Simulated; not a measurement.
# Si2Cs4F12, PBE: a self-consistent calculation at fixed positions

Program: an electronic-structure code (development build), plane waves with its own PAW datasets. The cell is a slab in vacuum. It was generated, and needn't be a real material.

## Input

Lengths are in Å, energies in eV and positions fractional. Keys for the starting density, mixing and convergence are left out.

```yaml
crystal:
  lattice:
    - [6.386514, 0.0, 0.0]
    - [3.431327, -5.289823, 0.0]
    - [0.0, 0.0, 20.258349]
  atoms:
    - { symbol: Si, position: [0.187103, 0.139441, 0.132251] }
    - { symbol: Si, position: [0.558055, 0.467592, 0.393081] }
    - { symbol: Cs, position: [0.529026, 0.500067, 0.19505] }
    - { symbol: Cs, position: [0.911092, 0.783702, 0.461618] }
    - { symbol: Cs, position: [0.850916, 0.819323, 0.060183] }
    - { symbol: Cs, position: [0.225776, 0.137441, 0.327056] }
    - { symbol: F, position: [0.055409, 0.431741, 0.189254] }
    - { symbol: F, position: [0.443902, 0.734669, 0.448036] }
    - { symbol: F, position: [0.05672, 0.99952, 0.188207] }
    - { symbol: F, position: [0.428619, 0.308319, 0.441346] }
    - { symbol: F, position: [0.327174, 0.857469, 0.072419] }
    - { symbol: F, position: [0.678558, 0.196763, 0.335883] }
    - { symbol: F, position: [0.330445, 0.29582, 0.080173] }
    - { symbol: F, position: [0.694269, 0.604115, 0.336697] }
    - { symbol: F, position: [0.897861, 0.303298, 0.072964] }
    - { symbol: F, position: [0.275662, 0.606309, 0.335034] }
    - { symbol: F, position: [0.465602, 0.013999, 0.187128] }
    - { symbol: F, position: [0.865671, 0.293334, 0.448131] }
kpoints:
  mp_grid: { grid: [4, 4, 1], shift: [0.5, 0.5, 0.0] }
magnetization:
  spin_polarized: false
scf:
  occupations: { method: fermi_dirac }
  lower_state_search: "off"
hamiltonian:
  pseudopotentials: { kind: paw }
  xc: pbe
basis:
  ecutwfc: 420
```

## Result

- Free energy: -33673.8575 eV per cell, -1870.7699 eV per atom (its zero depends on the PAW datasets)
- Energy extrapolated to zero smearing: -33673.8575 eV per cell
- Valence electrons: 128
- k-points at the start of the run: 8
- Spin: not polarised

Electrons near each atom are the smooth valence density's integral over a sphere (radii in Å: Si 1.40, Cs 1.40, F 0.96). The spheres may overlap, only waves up to 11 Å⁻¹ are summed, and the values aren't ionic charges.

| Atom | Electrons |
|---|---|
| Si 1 | 4.09 |
| Si 2 | 4.48 |
| Cs 3 | 6.70 |
| Cs 4 | 6.69 |
| Cs 5 | 6.68 |
| Cs 6 | 6.70 |
| F 7 | 6.67 |
| F 8 | 6.70 |
| F 9 | 6.68 |
| F 10 | 6.69 |
| F 11 | 6.66 |
| F 12 | 6.70 |
| F 13 | 6.66 |
| F 14 | 6.68 |
| F 15 | 6.65 |
| F 16 | 6.68 |
| F 17 | 6.69 |
| F 18 | 6.66 |

Long-wave Fourier components of the smooth valence density, as its integral over the cell times exp(-iG·r), in electrons:

| h k l | d, Å | Re | Im |
|---|---|---|---|
| 0 0 1 | 20.258 | -5.80 | -80.4 |
| 0 0 2 | 10.129 | 6.31 | -0.34 |
| 0 0 3 | 6.753 | -8.19 | -41.1 |
| 1 1 0 | 5.575 | 4.76 | -10.5 |
| 1 1 1 | 5.376 | -20.1 | -7.76 |
| 1 1 -1 | 5.376 | -2.37 | -1.95 |
| 1 0 0 | 5.358 | -6.55 | -6.31 |
| 0 1 0 | 5.290 | -4.90 | -10.3 |
| 1 0 1 | 5.180 | 2.66 | -3.37 |
| 1 0 -1 | 5.180 | 16.9 | -15.1 |
| 0 1 1 | 5.118 | 2.19 | 1.01 |
| 0 1 -1 | 5.118 | 20.6 | -5.82 |
| 0 0 4 | 5.065 | -13.7 | 4.31 |
| 1 1 2 | 4.884 | -4.78 | 15.9 |

This state isn't known to be the ground state.
